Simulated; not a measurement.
# NaCd4As3, HSE06: a self-consistent calculation at fixed positions

Program: an electronic-structure code (development build), plane waves with its own PAW datasets. The cell is strained, with displaced atoms. It was generated, and needn't be a real material.

## Input

Lengths are in Å, energies in eV and positions fractional. Keys for the starting density, mixing and convergence are left out.

```yaml
crystal:
  lattice:
    - [2.328725, 3.758408, 0.039659]
    - [-2.272628, 3.72602, -0.007374]
    - [0.099837, -2.447831, 11.248407]
  atoms:
    - { symbol: Na, position: [0.473181, 0.515243, 0.513481] }
    - { symbol: Cd, position: [0.109523, 0.08676, 0.301444] }
    - { symbol: Cd, position: [0.915782, 0.908686, 0.710692] }
    - { symbol: Cd, position: [0.255041, 0.287973, 0.871634] }
    - { symbol: Cd, position: [0.785806, 0.669065, 0.105237] }
    - { symbol: As, position: [0.280858, 0.155532, 0.667887] }
    - { symbol: As, position: [0.824382, 0.736525, 0.349218] }
    - { symbol: As, position: [0.996991, 0.993849, 0.983016] }
kpoints:
  mp_grid: { grid: [3, 3, 1], shift: [0, 0, 0] }
magnetization:
  spin_polarized: false
scf:
  occupations: { method: cold, width: 0.0121 }
hamiltonian:
  pseudopotentials: { kind: paw }
  xc: hse06
basis:
  ecutwfc: 420
```

## Result

The hybrid ran on the mesh above. Its free energy and density were then corrected to a 5×5×2 mesh, by adding the change that a PBE run showed between the two meshes.

- Free energy: -49091.8880 eV per cell, -6136.4860 eV per atom (its zero depends on the PAW datasets)
- Valence electrons: 134
- k-points at the start of the run: 5
- Spin: not polarised

Electrons near each atom are the smooth valence density's integral over a sphere (radii in Å: Na 1.40, Cd 1.40, As 1.40). The spheres may overlap, only waves up to 11 Å⁻¹ are summed, and the values aren't ionic charges.

| Atom | Electrons |
|---|---|
| Na 1 | 8.25 |
| Cd 2 | 18.78 |
| Cd 3 | 18.85 |
| Cd 4 | 18.87 |
| Cd 5 | 18.63 |
| As 6 | 14.41 |
| As 7 | 14.14 |
| As 8 | 14.07 |

Long-wave Fourier components of the smooth valence density, as its integral over the cell times exp(-iG·r), in electrons:

| h k l | d, Å | Re | Im |
|---|---|---|---|
| 0 0 1 | 11.257 | 7.90 | 5.61 |
| 0 0 2 | 5.628 | -16.1 | 5.45 |
| 1 0 0 | 3.928 | 36.0 | -4.53 |
| 0 1 0 | 3.863 | 25.0 | 1.97 |
| 1 0 -1 | 3.822 | -9.96 | 9.90 |
| 0 1 -1 | 3.805 | -20.7 | -10.6 |
| 0 0 3 | 3.752 | 31.8 | -4.72 |
| 1 1 -1 | 3.716 | 15.8 | -0.97 |
| 1 1 0 | 3.660 | -19.8 | 0.03 |
| 1 0 1 | 3.604 | 33.0 | -2.87 |
| 0 1 1 | 3.518 | 20.6 | 7.31 |
| 1 1 -2 | 3.410 | 14.5 | 0.82 |
| 0 1 -2 | 3.393 | -37.7 | 2.56 |
| 1 0 -2 | 3.374 | -34.1 | -0.71 |

This state isn't known to be the ground state.
